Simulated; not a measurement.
# Si2Y, PBE: a self-consistent calculation at fixed positions

Program: an electronic-structure code (development build), plane waves with its own PAW datasets. The cell matches entry 1541215 of the Crystallography Open Database, at 0.986 times its volume per atom.

## Input

Lengths are in Å, energies in eV and positions fractional. Keys for the starting density, mixing and convergence are left out.

```yaml
crystal:
  lattice:
    - [3.832172, 0.0, 0.0]
    - [-1.916086, 3.31876, 0.0]
    - [0.0, 0.0, 4.120829]
  atoms:
    - { symbol: Si, position: [0.3333, 0.6667, 0.5] }
    - { symbol: Si, position: [0.6666, 0.3333, 0.5] }
    - { symbol: "Y", position: [0.0, 0.0, 0.0] }
kpoints:
  mp_grid: { grid: [5, 5, 5], shift: [0.0, 0.0, 0.5] }
magnetization:
  spin_polarized: false
scf:
  occupations: { method: gaussian, width: 0.0199 }
  lower_state_search: "off"
hamiltonian:
  pseudopotentials: { kind: paw }
  xc: pbe
basis:
  ecutwfc: 420
```

## Result

- Free energy: -5121.6140 eV per cell, -1707.2047 eV per atom (its zero depends on the PAW datasets)
- Energy extrapolated to zero smearing: -5121.6139 eV per cell
- Valence electrons: 19
- k-points at the start of the run: 27
- Spin: not polarised

Electrons near each atom are the smooth valence density's integral over a sphere (radii in Å: Si 1.40, Y 1.40). The spheres may overlap, only waves up to 11 Å⁻¹ are summed, and the values aren't ionic charges.

| Atom | Electrons |
|---|---|
| Si 1 | 3.97 |
| Si 2 | 3.97 |
| Y 3 | 9.01 |

Long-wave Fourier components of the smooth valence density, as its integral over the cell times exp(-iG·r), in electrons:

| h k l | d, Å | Re | Im |
|---|---|---|---|
| 0 0 1 | 4.121 | 2.97 | 0.00 |
| 0 1 0 | 3.319 | 4.43 | 0.00 |
| 1 0 0 | 3.319 | 4.43 | 0.00 |
| 1 -1 0 | 3.319 | 4.43 | 0.00 |
| 0 1 1 | 2.585 | 4.96 | 0.00 |
| 0 1 -1 | 2.585 | 4.96 | 0.00 |
| 1 0 1 | 2.585 | 4.96 | 0.00 |
| 1 0 -1 | 2.585 | 4.96 | 0.00 |
| 1 -1 1 | 2.585 | 4.96 | 0.00 |
| 1 -1 -1 | 2.585 | 4.96 | 0.00 |
| 0 0 2 | 2.060 | 3.14 | 0.00 |
| 1 1 0 | 1.916 | 2.49 | 0.00 |
| 1 -2 0 | 1.916 | 2.49 | 0.00 |
| 2 -1 0 | 1.916 | 2.49 | 0.00 |

This state isn't known to be the ground state.
